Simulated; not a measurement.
# AgO6B2, a composed functional: a self-consistent calculation at fixed positions

Program: an electronic-structure code (development build), plane waves with its own PAW datasets. The cell is a known structure type with other elements put in, at an estimated volume. It was generated, and needn't be a real material.

## Input

Lengths are in Å, energies in eV and positions fractional. Keys for the starting density, mixing and convergence are left out.

```yaml
crystal:
  lattice:
    - [0.0, 4.062627, 0.0]
    - [5.075833, -2.031313, 0.0]
    - [1.846364, 0.0, -5.137195]
  atoms:
    - { symbol: Ag, position: [0.0373, 0.0, 0.0] }
    - { symbol: O, position: [0.1498, 0.2196, 0.1784] }
    - { symbol: O, position: [0.9302, 0.7804, 0.8216] }
    - { symbol: B, position: [0.4435, 0.601, 0.397] }
    - { symbol: B, position: [0.8425, 0.399, 0.603] }
    - { symbol: O, position: [0.4329, 0.8058, 0.2053] }
    - { symbol: O, position: [0.6271, 0.1942, 0.7947] }
    - { symbol: O, position: [0.7553, 0.573, 0.4039] }
    - { symbol: O, position: [0.1823, 0.427, 0.5961] }
kpoints:
  mp_grid: { grid: [5, 4, 4], shift: [0.5, 0.5, 0.0] }
magnetization:
  spin_polarized: false
scf:
  occupations: { method: fermi_dirac, width: 0.0469 }
  lower_state_search: "off"
hamiltonian:
  pseudopotentials: { kind: paw }
  xc: { exchange: r2scan, correlation: pbesol }
basis:
  ecutwfc: 500
```

## Result

- Free energy: -11336.2303 eV per cell, -1259.5811 eV per atom (its zero depends on the PAW datasets)
- Energy extrapolated to zero smearing: -11336.1673 eV per cell
- Valence electrons: 61
- k-points at the start of the run: 40
- Spin: not polarised

Electrons near each atom are the smooth valence density's integral over a sphere (radii in Å: Ag 1.40, O 0.95, B 1.15). The spheres may overlap, only waves up to 11 Å⁻¹ are summed, and the values aren't ionic charges.

| Atom | Electrons |
|---|---|
| Ag 1 | 19.07 |
| O 2 | 5.55 |
| O 3 | 5.55 |
| B 4 | 6.05 |
| B 5 | 6.05 |
| O 6 | 5.87 |
| O 7 | 5.87 |
| O 8 | 6.17 |
| O 9 | 6.17 |

Long-wave Fourier components of the smooth valence density, as its integral over the cell times exp(-iG·r), in electrons:

| h k l | d, Å | Re | Im |
|---|---|---|---|
| 0 0 1 | 5.137 | 11.4 | 0.00 |
| 0 1 0 | 4.777 | 8.49 | 0.00 |
| 0 1 1 | 4.297 | 31.1 | 0.00 |
| 1 0 0 | 3.739 | 14.5 | -2.40 |
| 1 -1 0 | 3.739 | 14.5 | -2.40 |
| 1 0 1 | 3.233 | 6.20 | 0.24 |
| 1 -1 -1 | 3.233 | 6.20 | 0.24 |
| 0 1 -1 | 3.025 | 18.5 | 0.00 |
| 1 0 -1 | 2.849 | 16.4 | -7.75 |
| 1 -1 1 | 2.849 | 16.4 | -7.75 |
| 0 1 2 | 2.670 | -1.80 | 0.00 |
| 0 0 2 | 2.569 | 2.65 | 0.00 |
| 1 1 1 | 2.534 | -3.22 | 1.23 |
| 1 -2 -1 | 2.534 | -3.22 | 1.23 |

This state isn't known to be the ground state.
